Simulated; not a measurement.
# Te6Cd2Ge2, HSE06: a self-consistent calculation at fixed positions

Program: an electronic-structure code (development build), plane waves with its own PAW datasets. The cell is a known structure type with other elements put in, then strained and with its atoms displaced. It was generated, and needn't be a real material.

## Input

Lengths are in Å, energies in eV and positions fractional. Keys for the starting density, mixing and convergence are left out.

```yaml
crystal:
  lattice:
    - [3.29598, 5.648906, 0.099396]
    - [-3.439141, 5.73156, 0.011164]
    - [0.13385, -3.731173, 6.433503]
  atoms:
    - { symbol: Te, position: [0.534348, 0.967976, 0.706575] }
    - { symbol: Te, position: [0.177838, 0.555099, 0.718118] }
    - { symbol: Te, position: [0.985544, 0.204543, 0.696205] }
    - { symbol: Te, position: [0.434044, 0.025069, 0.268799] }
    - { symbol: Te, position: [0.783053, 0.459207, 0.262761] }
    - { symbol: Te, position: [0.045118, 0.808189, 0.277341] }
    - { symbol: Cd, position: [0.392071, 0.360703, 0.133551] }
    - { symbol: Cd, position: [0.688011, 0.591754, 0.916642] }
    - { symbol: Ge, position: [0.158539, 0.171775, 0.488324] }
    - { symbol: Ge, position: [0.830083, 0.856293, 0.554065] }
kpoints:
  mp_grid: { grid: [2, 2, 2], shift: [0, 0, 0] }
magnetization:
  spin_polarized: false
scf:
  occupations: { method: fermi_dirac, width: 0.0186 }
hamiltonian:
  pseudopotentials: { kind: paw }
  xc: hse06
basis:
  ecutwfc: 420
```

## Result

The hybrid ran on the mesh above. Its free energy and density were then corrected to a 3×3×3 mesh, by adding the change that a PBE run showed between the two meshes.

- Free energy: -67007.3792 eV per cell, -6700.7379 eV per atom (its zero depends on the PAW datasets)
- Valence electrons: 164
- k-points at the start of the run: 8
- Spin: not polarised

Electrons near each atom are the smooth valence density's integral over a sphere (radii in Å: Te 1.40, Cd 1.40, Ge 1.40). The spheres may overlap, only waves up to 11 Å⁻¹ are summed, and the values aren't ionic charges.

| Atom | Electrons |
|---|---|
| Te 1 | 14.44 |
| Te 2 | 14.37 |
| Te 3 | 14.60 |
| Te 4 | 14.33 |
| Te 5 | 14.32 |
| Te 6 | 14.29 |
| Cd 7 | 18.80 |
| Cd 8 | 18.71 |
| Ge 9 | 13.99 |
| Ge 10 | 13.44 |

Long-wave Fourier components of the smooth valence density, as its integral over the cell times exp(-iG·r), in electrons:

| h k l | d, Å | Re | Im |
|---|---|---|---|
| 0 0 1 | 6.468 | -13.1 | -2.48 |
| 0 1 0 | 5.588 | -3.20 | -3.66 |
| 1 0 0 | 5.545 | 1.74 | 1.64 |
| 1 1 -1 | 5.429 | 0.73 | 6.31 |
| 0 1 -1 | 5.044 | -29.0 | -0.03 |
| 1 1 0 | 4.950 | -26.7 | -3.95 |
| 1 0 -1 | 4.865 | -20.4 | -2.39 |
| 1 0 1 | 3.764 | -34.2 | 16.5 |
| 0 1 1 | 3.712 | -38.2 | 3.51 |
| 1 1 -2 | 3.655 | -31.6 | -10.1 |
| 1 -1 0 | 3.366 | 19.0 | -12.1 |
| 1 2 -1 | 3.340 | 21.7 | 9.29 |
| 2 1 -1 | 3.269 | 22.4 | 1.37 |
| 0 1 -2 | 3.255 | 16.5 | 5.98 |

This state isn't known to be the ground state.
